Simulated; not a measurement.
# Bi2O4ClEu, PBE +U: a self-consistent calculation at fixed positions

Program: an electronic-structure code (development build), plane waves with its own PAW datasets. The cell is strained, with displaced atoms. It was generated, and needn't be a real material.

## Input

Lengths are in Å, energies in eV and positions fractional. Keys for the starting density, mixing and convergence are left out.

```yaml
crystal:
  lattice:
    - [3.924329, 0.006778, 0.031978]
    - [0.006778, 3.862943, -0.016693]
    - [0.073609, -0.038425, 8.999602]
  atoms:
    - { symbol: Bi, position: [0.507732, 0.497765, 0.717088] }
    - { symbol: Bi, position: [0.491512, 0.503142, 0.280622] }
    - { symbol: O, position: [0.495652, 0.004739, 0.834006] }
    - { symbol: O, position: [0.012523, 0.497344, 0.842431] }
    - { symbol: O, position: [0.497245, 0.01637, 0.158139] }
    - { symbol: O, position: [0.011892, 0.490375, 0.147001] }
    - { symbol: Cl, position: [0.019516, 0.003398, 0.497035] }
    - { symbol: Eu, position: [0.005422, 0.992275, 0.002221] }
kpoints:
  mp_grid: { grid: [5, 5, 2], shift: [0.0, 0.5, 0.5] }
magnetization:
  spin_polarized: false
scf:
  occupations: { method: fermi_dirac }
hamiltonian:
  pseudopotentials: { kind: paw }
  xc: pbe
  hubbard:
    projectors: all-electron-ortho-atomic
    sites: [{ species: Eu, l: f, u_eff: 6.12 }]
basis:
  ecutwfc: 420
```

## Result

- Free energy: -36906.3834 eV per cell, -4613.2979 eV per atom (its zero depends on the PAW datasets)
- Energy extrapolated to zero smearing: -36906.3834 eV per cell
- Valence electrons: 78
- k-points at the start of the run: 25
- Spin: not polarised

Electrons near each atom are the smooth valence density's integral over a sphere (radii in Å: Bi 1.40, O 0.95, Cl 1.28, Eu 1.40). The spheres may overlap, only waves up to 11 Å⁻¹ are summed, and the values aren't ionic charges.

| Atom | Electrons |
|---|---|
| Bi 1 | 12.74 |
| Bi 2 | 12.69 |
| O 3 | 5.70 |
| O 4 | 5.68 |
| O 5 | 5.70 |
| O 6 | 5.69 |
| Cl 7 | 6.19 |
| Eu 8 | 14.72 |

Eigenvalues of the Hubbard occupation matrices (for one spin):

- Eu 8 4f: 0.01 0.01 0.01 0.04 1.00 1.00 1.00

Long-wave Fourier components of the smooth valence density, as the integral over the cell of the density times exp(-iG·r), in electrons:

| h k l | d, Å | Re | Im |
|---|---|---|---|
| 0 0 1 | 8.998 | 16.6 | 0.02 |
| 0 0 2 | 4.499 | -10.4 | -0.92 |
| 1 0 0 | 3.924 | -3.19 | -2.04 |
| 0 1 0 | 3.863 | -3.16 | -0.55 |
| 1 0 1 | 3.619 | 10.1 | -0.56 |
| 1 0 -1 | 3.575 | 11.8 | -0.26 |
| 0 1 -1 | 3.561 | 10.0 | 0.29 |
| 0 1 1 | 3.538 | 9.65 | -0.24 |
| 0 0 3 | 2.999 | -2.81 | -1.95 |
| 1 0 2 | 2.982 | 28.6 | -0.32 |
| 0 1 -2 | 2.943 | 26.5 | 0.58 |
| 1 0 -2 | 2.934 | 27.5 | -0.48 |
| 0 1 2 | 2.918 | 25.1 | 0.78 |
| 1 1 0 | 2.758 | 9.05 | 0.36 |

This state isn't known to be the ground state. Spin polarisation was switched off, and a magnetic state may lie much lower.
